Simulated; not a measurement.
# Cd2Ti2O6, PBE +U: a self-consistent calculation at fixed positions

Program: an electronic-structure code (development build), plane waves with its own PAW datasets. The cell matches entry 1010027 of the Crystallography Open Database, at 1.033 times its volume per atom.

## Input

Lengths are in Å, energies in eV and positions fractional. Keys for the starting density, mixing and convergence are left out.

```yaml
crystal:
  lattice:
    - [5.88298093, 0.0, 0.0]
    - [3.4910741, 4.73517294, 0.0]
    - [3.4910741, 1.76346902, 4.39454633]
  atoms:
    - { symbol: Cd, position: [0.342, 0.342, 0.342] }
    - { symbol: Cd, position: [0.658, 0.658, 0.658] }
    - { symbol: Ti, position: [0.156, 0.156, 0.156] }
    - { symbol: Ti, position: [0.844, 0.844, 0.844] }
    - { symbol: O, position: [0.54, 0.97, 0.26] }
    - { symbol: O, position: [0.26, 0.54, 0.97] }
    - { symbol: O, position: [0.97, 0.26, 0.54] }
    - { symbol: O, position: [0.46, 0.03, 0.74] }
    - { symbol: O, position: [0.74, 0.46, 0.03] }
    - { symbol: O, position: [0.03, 0.74, 0.46] }
kpoints:
  mp_grid: { grid: [4, 4, 4], shift: [0.5, 0.5, 0.5] }
magnetization:
  spin_polarized: true
scf:
  occupations: { method: fermi_dirac, width: 0.1147 }
hamiltonian:
  pseudopotentials: { kind: paw }
  xc: pbe
  hubbard:
    projectors: all-electron-ortho-atomic
    sites: [{ species: Ti, l: d, u_eff: 5.42 }]
basis:
  ecutwfc: 420
```

## Result

- Free energy: -24903.3986 eV per cell, -2490.3399 eV per atom (its zero depends on the PAW datasets)
- Energy extrapolated to zero smearing: -24903.3017 eV per cell
- Valence electrons: 100
- k-points at the start of the run: 32 (the crystal's symmetry wasn't imposed)
- Spin: collinear
- Total spin moment of the cell: about 0.4 μB

Electrons near each atom are the smooth valence density's integral over a sphere (radii in Å: Cd 1.40, Ti 1.40, O 0.95). The spheres may overlap, only waves up to 11 Å⁻¹ are summed, and the values aren't ionic charges. The spin moments are the program's own, from other spheres that don't overlap.

| Atom | Electrons | Spin moment, μB |
|---|---|---|
| Cd 1 | 19.53 | -0.14 |
| Cd 2 | 19.54 | -0.14 |
| Ti 3 | 10.75 | 0.71 |
| Ti 4 | 10.75 | 0.71 |
| O 5 | 5.71 | -0.17 |
| O 6 | 5.71 | -0.17 |
| O 7 | 5.69 | -0.22 |
| O 8 | 5.70 | -0.21 |
| O 9 | 5.70 | -0.20 |
| O 10 | 5.71 | -0.15 |

Long-wave Fourier components of the smooth valence density, as its integral over the cell times exp(-iG·r), in electrons:

| h k l | d, Å | Re | Im |
|---|---|---|---|
| 1 1 1 | 5.023 | 18.9 | 0.00 |
| 1 0 0 | 4.394 | -8.28 | -0.02 |
| 0 1 0 | 4.394 | -8.29 | -0.01 |
| 0 0 1 | 4.394 | -8.27 | 0.03 |
| 0 1 1 | 3.922 | -24.7 | -0.01 |
| 1 0 1 | 3.922 | -24.7 | 0.04 |
| 1 1 0 | 3.922 | -24.7 | -0.03 |
| 2 1 1 | 2.913 | -22.8 | 0.03 |
| 1 2 1 | 2.913 | -22.8 | 0.06 |
| 1 1 2 | 2.913 | -22.8 | -0.09 |
| 1 -1 0 | 2.652 | 26.4 | 0.02 |
| 1 0 -1 | 2.652 | 26.4 | -0.01 |
| 0 1 -1 | 2.652 | 26.4 | -0.03 |
| 1 2 2 | 2.520 | -4.16 | -0.06 |

This state isn't known to be the ground state.
